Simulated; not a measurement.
# O4Au2Br2Na4, r2SCAN: a self-consistent calculation at fixed positions

Program: an electronic-structure code (development build), plane waves with its own PAW datasets. The cell is a known structure type with other elements put in, at an estimated volume. It was generated, and needn't be a real material.

## Input

Lengths are in Å, energies in eV and positions fractional. Keys for the starting density, mixing and convergence are left out.

```yaml
crystal:
  lattice:
    - [9.481339, 0.0, 0.0]
    - [0.0, 5.339008, 0.0]
    - [0.0, 0.0, 3.90271]
  atoms:
    - { symbol: O, position: [0.6563, 0.2745, 0.5] }
    - { symbol: O, position: [0.3437, 0.7255, 0.5] }
    - { symbol: O, position: [0.1563, 0.2255, 0.0] }
    - { symbol: O, position: [0.8437, 0.7745, 0.0] }
    - { symbol: Au, position: [0.5, 0.5, 0.5] }
    - { symbol: Au, position: [0.0, 0.0, 0.0] }
    - { symbol: Br, position: [0.5, 0.0, 0.0] }
    - { symbol: Br, position: [0.0, 0.5, 0.5] }
    - { symbol: Na, position: [0.73, 0.4211, 0.0] }
    - { symbol: Na, position: [0.27, 0.5789, 0.0] }
    - { symbol: Na, position: [0.23, 0.0789, 0.5] }
    - { symbol: Na, position: [0.77, 0.9211, 0.5] }
kpoints:
  mp_grid: { grid: [2, 4, 5], shift: [0.0, 0.0, 0.5] }
magnetization:
  spin_polarized: false
scf:
  occupations: { method: fermi_dirac }
  lower_state_search: "off"
hamiltonian:
  pseudopotentials: { kind: paw }
  xc: r2scan
basis:
  ecutwfc: 500
```

## Result

- Free energy: -40138.5272 eV per cell, -3344.8773 eV per atom (its zero depends on the PAW datasets)
- Energy extrapolated to zero smearing: -40138.3447 eV per cell
- Valence electrons: 112
- k-points at the start of the run: 18
- Spin: not polarised

Electrons near each atom are the smooth valence density's integral over a sphere (radii in Å: O 0.95, Au 1.40, Br 1.40, Na 1.40). The spheres may overlap, only waves up to 11 Å⁻¹ are summed, and the values aren't ionic charges.

| Atom | Electrons |
|---|---|
| O 1 | 5.62 |
| O 2 | 5.62 |
| O 3 | 5.62 |
| O 4 | 5.62 |
| Au 5 | 18.21 |
| Au 6 | 18.21 |
| Br 7 | 5.96 |
| Br 8 | 5.96 |
| Na 9 | 8.53 |
| Na 10 | 8.53 |
| Na 11 | 8.53 |
| Na 12 | 8.53 |

Long-wave Fourier components of the smooth valence density, as its integral over the cell times exp(-iG·r), in electrons:

| h k l | d, Å | Re | Im |
|---|---|---|---|
| 2 0 0 | 4.741 | 2.45 | 0.00 |
| 1 1 0 | 4.652 | 25.9 | 0.00 |
| 1 -1 0 | 4.652 | 25.9 | 0.00 |
| 1 0 1 | 3.609 | 26.5 | 0.00 |
| 1 0 -1 | 3.609 | 26.5 | 0.00 |
| 2 1 0 | 3.545 | -21.3 | 0.00 |
| 2 -1 0 | 3.545 | 21.3 | 0.00 |
| 0 1 1 | 3.151 | 9.31 | 0.00 |
| 0 1 -1 | 3.151 | 9.31 | 0.00 |
| 1 1 1 | 2.990 | -2.16 | 0.00 |
| 1 1 -1 | 2.990 | -2.16 | 0.00 |
| 1 -1 1 | 2.990 | 2.16 | 0.00 |
| 1 -1 -1 | 2.990 | 2.16 | 0.00 |
| 3 1 0 | 2.720 | 6.07 | 0.00 |

This state isn't known to be the ground state.
